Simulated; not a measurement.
# MgPd, HSE06: a self-consistent calculation at fixed positions

Program: an electronic-structure code (development build), plane waves with its own PAW datasets. The cell is a known structure type with other elements put in, at an estimated volume. It was generated, and needn't be a real material.

## Input

Lengths are in Å, energies in eV and positions fractional. Keys for the starting density, mixing and convergence are left out.

```yaml
crystal:
  lattice:
    - [3.175104, 0.0, 0.0]
    - [0.0, 3.175104, 0.0]
    - [0.0, 0.0, 3.175104]
  atoms:
    - { symbol: Mg, position: [0.5, 0.5, 0.5] }
    - { symbol: Pd, position: [0.0, 0.0, 0.0] }
kpoints:
  mp_grid: { grid: [4, 4, 4], shift: [0, 0, 0] }
magnetization:
  spin_polarized: false
scf:
  occupations: { method: fermi_dirac }
hamiltonian:
  pseudopotentials: { kind: paw }
  xc: hse06
basis:
  ecutwfc: 420
```

## Result

The hybrid ran on the mesh above. Its free energy and density were then corrected to a 6×6×6 mesh, by adding the change that a PBE run showed between the two meshes.

- Free energy: -8900.9956 eV per cell, -4450.4978 eV per atom (its zero depends on the PAW datasets)
- Valence electrons: 28
- k-points at the start of the run: 10
- Spin: not polarised

Electrons near each atom are the smooth valence density's integral over a sphere (radii in Å: Mg 1.40, Pd 1.40). The spheres may overlap, only waves up to 11 Å⁻¹ are summed, and the values aren't ionic charges.

| Atom | Electrons |
|---|---|
| Mg 1 | 9.18 |
| Pd 2 | 17.35 |

Long-wave Fourier components of the smooth valence density, as its integral over the cell times exp(-iG·r), in electrons:

| h k l | d, Å | Re | Im |
|---|---|---|---|
| 0 0 1 | 3.175 | 4.93 | 0.00 |
| 0 1 0 | 3.175 | 4.93 | 0.00 |
| 1 0 0 | 3.175 | 4.93 | 0.00 |
| 0 1 1 | 2.245 | 14.8 | 0.00 |
| 0 1 -1 | 2.245 | 14.8 | 0.00 |
| 1 0 1 | 2.245 | 14.8 | 0.00 |
| 1 0 -1 | 2.245 | 14.8 | 0.00 |
| 1 1 0 | 2.245 | 14.8 | 0.00 |
| 1 -1 0 | 2.245 | 14.8 | 0.00 |
| 1 1 1 | 1.833 | 0.98 | 0.00 |
| 1 1 -1 | 1.833 | 0.98 | 0.00 |
| 1 -1 1 | 1.833 | 0.98 | 0.00 |
| 1 -1 -1 | 1.833 | 0.98 | 0.00 |
| 0 0 2 | 1.588 | 9.69 | 0.00 |

This state isn't known to be the ground state.
